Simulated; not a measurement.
# BaP2Mn2Yb2Pt6, PBE: a self-consistent calculation at fixed positions

Program: an electronic-structure code (development build), plane waves with its own PAW datasets. The cell is a stack of two films. It was generated, and needn't be a real material.

## Input

Lengths are in Å, energies in eV and positions fractional. Keys for the starting density, mixing and convergence are left out.

```yaml
crystal:
  lattice:
    - [4.096955, -0.000507, 0.000762]
    - [0.000507, -4.101053, -0.00105]
    - [0.002793, 0.003848, 15.023488]
  atoms:
    - { symbol: Ba, position: [0.75228, 0.965937, 0.37474] }
    - { symbol: P, position: [0.739366, 0.992305, 0.074662] }
    - { symbol: P, position: [0.26853, 0.436195, 0.246653] }
    - { symbol: Mn, position: [0.711531, 0.456075, 0.154621] }
    - { symbol: Mn, position: [0.225795, 0.956674, 0.169564] }
    - { symbol: Yb, position: [0.28369, 0.410836, 0.649532] }
    - { symbol: Yb, position: [0.293555, 0.39393, 0.92855] }
    - { symbol: Pt, position: [0.774229, 0.859622, 0.645488] }
    - { symbol: Pt, position: [0.771107, 0.826564, 0.929696] }
    - { symbol: Pt, position: [0.819837, 0.416509, 0.514725] }
    - { symbol: Pt, position: [0.781728, 0.390315, 0.795202] }
    - { symbol: Pt, position: [0.292344, 0.888264, 0.508843] }
    - { symbol: Pt, position: [0.302046, 0.85949, 0.796923] }
kpoints:
  mp_grid: { grid: [5, 5, 2], shift: [0.5, 0.0, 0.5] }
magnetization:
  spin_polarized: false
scf:
  occupations: { method: fermi_dirac }
  lower_state_search: "off"
hamiltonian:
  pseudopotentials: { kind: paw }
  xc: pbe
basis:
  ecutwfc: 420
```

## Result

- Free energy: -117992.8900 eV per cell, -9076.3762 eV per atom (its zero depends on the PAW datasets)
- Energy extrapolated to zero smearing: -117992.5036 eV per cell
- Valence electrons: 206
- k-points at the start of the run: 25
- Spin: not polarised

Electrons near each atom are the smooth valence density's integral over a sphere (radii in Å: Ba 1.40, P 1.39, Mn 1.40, Yb 1.40, Pt 1.40). The spheres may overlap, only waves up to 11 Å⁻¹ are summed, and the values aren't ionic charges.

| Atom | Electrons |
|---|---|
| Ba 1 | 7.55 |
| P 2 | 4.86 |
| P 3 | 4.68 |
| Mn 4 | 14.57 |
| Mn 5 | 14.51 |
| Yb 6 | 22.26 |
| Yb 7 | 22.23 |
| Pt 8 | 16.99 |
| Pt 9 | 17.19 |
| Pt 10 | 17.04 |
| Pt 11 | 16.98 |
| Pt 12 | 17.02 |
| Pt 13 | 16.98 |

Long-wave Fourier components of the smooth valence density, as its integral over the cell times exp(-iG·r), in electrons:

| h k l | d, Å | Re | Im |
|---|---|---|---|
| 0 0 1 | 15.024 | 0.53 | 48.3 |
| 0 0 2 | 7.512 | 4.07 | -14.2 |
| 0 0 3 | 5.008 | -31.2 | 27.2 |
| 0 1 0 | 4.101 | -14.1 | 4.53 |
| 1 0 0 | 4.097 | -6.35 | -5.40 |
| 0 1 -1 | 3.957 | -2.87 | 12.7 |
| 0 1 1 | 3.956 | -6.48 | -17.6 |
| 1 0 1 | 3.953 | 1.67 | -4.26 |
| 1 0 -1 | 3.952 | -12.7 | 2.05 |
| 0 0 4 | 3.756 | -14.6 | 32.8 |
| 0 1 -2 | 3.600 | 1.92 | -2.24 |
| 0 1 2 | 3.599 | -2.54 | 5.60 |
| 1 0 2 | 3.597 | 0.17 | 2.82 |
| 1 0 -2 | 3.596 | 4.18 | 4.76 |

This state isn't known to be the ground state.
